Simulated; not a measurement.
# O5TlBa2, PBE: a self-consistent calculation at fixed positions

Program: an electronic-structure code (development build), plane waves with its own PAW datasets. The cell is a crystal's, with a point defect. It was generated, and needn't be a real material.

## Input

Lengths are in Å, energies in eV and positions fractional. Keys for the starting density, mixing and convergence are left out.

```yaml
crystal:
  lattice:
    - [3.962695, 0.020509, 0.017679]
    - [0.020509, 3.979793, -0.005286]
    - [0.043808, -0.013099, 9.82313]
  atoms:
    - { symbol: O, position: [0.499828, 0.49371, 0.999087] }
    - { symbol: O, position: [0.488519, 0.994101, 0.494001] }
    - { symbol: O, position: [0.003241, 0.525416, 0.495987] }
    - { symbol: Tl, position: [0.995109, 0.005493, 0.005055] }
    - { symbol: O, position: [0.990385, 0.997522, 0.305146] }
    - { symbol: O, position: [0.002304, 0.000437, 0.699585] }
    - { symbol: Ba, position: [0.495107, 0.500178, 0.305381] }
    - { symbol: Ba, position: [0.502982, 0.501819, 0.686582] }
kpoints:
  mp_grid: { grid: [5, 5, 2], shift: [0.5, 0.0, 0.5] }
magnetization:
  spin_polarized: false
scf:
  occupations: { method: fermi_dirac }
  lower_state_search: "off"
hamiltonian:
  pseudopotentials: { kind: paw }
  xc: pbe
basis:
  ecutwfc: 420
```

## Result

- Free energy: -26174.6400 eV per cell, -3271.8300 eV per atom (its zero depends on the PAW datasets)
- Energy extrapolated to zero smearing: -26174.4749 eV per cell
- Valence electrons: 63
- k-points at the start of the run: 25
- Spin: not polarised

Electrons near each atom are the smooth valence density's integral over a sphere (radii in Å: O 0.95, Tl 1.40, Ba 1.40). The spheres may overlap, only waves up to 11 Å⁻¹ are summed, and the values aren't ionic charges.

| Atom | Electrons |
|---|---|
| O 1 | 5.37 |
| O 2 | 5.30 |
| O 3 | 5.30 |
| Tl 4 | 11.02 |
| O 5 | 5.35 |
| O 6 | 5.36 |
| Ba 7 | 7.40 |
| Ba 8 | 7.39 |

Long-wave Fourier components of the smooth valence density, as its integral over the cell times exp(-iG·r), in electrons:

| h k l | d, Å | Re | Im |
|---|---|---|---|
| 0 0 1 | 9.823 | -4.15 | -0.81 |
| 0 0 2 | 4.911 | 8.22 | -0.11 |
| 0 1 0 | 3.980 | 3.43 | 0.62 |
| 1 0 0 | 3.962 | 3.39 | -0.03 |
| 0 1 -1 | 3.692 | 3.37 | -1.28 |
| 1 0 1 | 3.686 | 3.59 | 0.56 |
| 0 1 1 | 3.685 | 3.48 | -1.69 |
| 1 0 -1 | 3.663 | 3.29 | 0.71 |
| 0 0 3 | 3.274 | 18.1 | -1.31 |
| 1 0 2 | 3.098 | 0.73 | -0.46 |
| 0 1 -2 | 3.096 | 0.87 | 0.28 |
| 0 1 2 | 3.088 | 0.68 | 0.45 |
| 1 0 -2 | 3.071 | 0.73 | -0.17 |
| 1 1 0 | 2.823 | 17.1 | 0.69 |

This state isn't known to be the ground state.
